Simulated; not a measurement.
# MgPbLi2, PBE: a self-consistent calculation at fixed positions

Program: an electronic-structure code (development build), plane waves with its own PAW datasets. The cell is strained, with displaced atoms. It was generated, and needn't be a real material.

## Input

Lengths are in Å, energies in eV and positions fractional. Keys for the starting density, mixing and convergence are left out.

```yaml
crystal:
  lattice:
    - [-0.003411, 3.500575, 3.501607]
    - [3.486598, -0.002412, 3.500607]
    - [3.489345, 3.502321, -0.005158]
  atoms:
    - { symbol: Mg, position: [0.004308, 0.003913, 0.995808] }
    - { symbol: Pb, position: [0.496233, 0.46583, 0.522507] }
    - { symbol: Li, position: [0.274506, 0.246825, 0.235131] }
    - { symbol: Li, position: [0.750143, 0.74163, 0.747163] }
kpoints:
  mp_grid: { grid: [5, 5, 5], shift: [0.5, 0.0, 0.0] }
magnetization:
  spin_polarized: false
scf:
  occupations: { method: fermi_dirac }
  lower_state_search: "off"
hamiltonian:
  pseudopotentials: { kind: paw }
  xc: pbe
basis:
  ecutwfc: 420
```

## Result

- Free energy: -14240.5838 eV per cell, -3560.1459 eV per atom (its zero depends on the PAW datasets)
- Energy extrapolated to zero smearing: -14240.5694 eV per cell
- Valence electrons: 30
- k-points at the start of the run: 63
- Spin: not polarised

Electrons near each atom are the smooth valence density's integral over a sphere (radii in Å: Mg 1.40, Pb 1.40, Li 1.40). The spheres may overlap, only waves up to 11 Å⁻¹ are summed, and the values aren't ionic charges.

| Atom | Electrons |
|---|---|
| Mg 1 | 8.75 |
| Pb 2 | 12.07 |
| Li 3 | 2.62 |
| Li 4 | 2.61 |

Long-wave Fourier components of the smooth valence density, as the integral over the cell of the density times exp(-iG·r), in electrons:

| h k l | d, Å | Re | Im |
|---|---|---|---|
| 0 0 1 | 4.044 | -1.52 | 1.59 |
| 1 0 0 | 4.041 | -2.09 | -0.42 |
| 0 1 0 | 4.039 | -1.63 | -2.27 |
| 1 1 1 | 4.036 | -1.49 | -1.14 |
| 1 1 0 | 3.504 | 12.0 | 1.82 |
| 1 0 1 | 3.503 | 12.1 | -0.93 |
| 0 1 1 | 3.490 | 12.2 | 0.27 |
| 0 1 -1 | 2.479 | 15.2 | 1.64 |
| 2 1 1 | 2.476 | 15.5 | 0.16 |
| 1 0 -1 | 2.475 | 15.5 | 0.18 |
| 1 -1 0 | 2.472 | 15.5 | -1.50 |
| 1 1 2 | 2.472 | 15.6 | -0.02 |
| 1 2 1 | 2.470 | 15.3 | 1.63 |
| 1 1 -1 | 2.114 | 1.24 | -2.14 |

This state isn't known to be the ground state.
